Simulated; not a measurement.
# Rh4Si4, PBE: a self-consistent calculation at fixed positions

Program: an electronic-structure code (development build), plane waves with its own PAW datasets. The cell is a known structure type with other elements put in, then strained and with its atoms displaced. It was generated, and needn't be a real material.

## Input

Lengths are in Å, energies in eV and positions fractional. Keys for the starting density, mixing and convergence are left out.

```yaml
crystal:
  lattice:
    - [4.602376, 0.07569, -0.162272]
    - [0.07569, 4.769751, -0.111218]
    - [-0.162272, -0.111218, 4.698798]
  atoms:
    - { symbol: Rh, position: [0.0881, 0.081106, 0.059836] }
    - { symbol: Rh, position: [0.374123, 0.927371, 0.568166] }
    - { symbol: Rh, position: [0.592531, 0.384445, 0.957437] }
    - { symbol: Rh, position: [0.903251, 0.573339, 0.450089] }
    - { symbol: Si, position: [0.334878, 0.387612, 0.356185] }
    - { symbol: Si, position: [0.07734, 0.569917, 0.905806] }
    - { symbol: Si, position: [0.869797, 0.083723, 0.60158] }
    - { symbol: Si, position: [0.597184, 0.84497, 0.098239] }
kpoints:
  mp_grid: { grid: [4, 4, 4], shift: [0.5, 0.5, 0.5] }
magnetization:
  spin_polarized: false
scf:
  occupations: { method: fermi_dirac }
  lower_state_search: "off"
hamiltonian:
  pseudopotentials: { kind: paw }
  xc: pbe
basis:
  ecutwfc: 420
```

## Result

- Free energy: -28158.6949 eV per cell, -3519.8369 eV per atom (its zero depends on the PAW datasets)
- Energy extrapolated to zero smearing: -28158.6516 eV per cell
- Valence electrons: 84
- k-points at the start of the run: 32
- Spin: not polarised

Electrons near each atom are the smooth valence density's integral over a sphere (radii in Å: Rh 1.40, Si 1.40). The spheres may overlap, only waves up to 11 Å⁻¹ are summed, and the values aren't ionic charges.

| Atom | Electrons |
|---|---|
| Rh 1 | 16.86 |
| Rh 2 | 16.63 |
| Rh 3 | 16.81 |
| Rh 4 | 16.86 |
| Si 5 | 4.22 |
| Si 6 | 4.00 |
| Si 7 | 3.94 |
| Si 8 | 3.86 |

Long-wave Fourier components of the smooth valence density, as its integral over the cell times exp(-iG·r), in electrons:

| h k l | d, Å | Re | Im |
|---|---|---|---|
| 0 1 0 | 4.764 | 1.21 | -3.51 |
| 0 0 1 | 4.686 | 1.00 | -0.44 |
| 1 0 0 | 4.593 | 2.39 | -1.70 |
| 0 1 -1 | 3.419 | 1.27 | -22.0 |
| 1 0 -1 | 3.399 | -2.91 | 11.9 |
| 1 1 0 | 3.357 | 0.86 | -18.9 |
| 0 1 1 | 3.268 | 0.16 | -17.7 |
| 1 -1 0 | 3.258 | -1.65 | -22.2 |
| 1 0 1 | 3.173 | -1.18 | -8.17 |
| 1 1 -1 | 2.842 | 25.5 | -0.49 |
| 1 -1 -1 | 2.698 | 22.1 | 7.55 |
| 1 -1 1 | 2.653 | 24.1 | -4.48 |
| 1 1 1 | 2.629 | 23.8 | 5.73 |
| 0 2 0 | 2.382 | 16.3 | 1.22 |

This state isn't known to be the ground state.
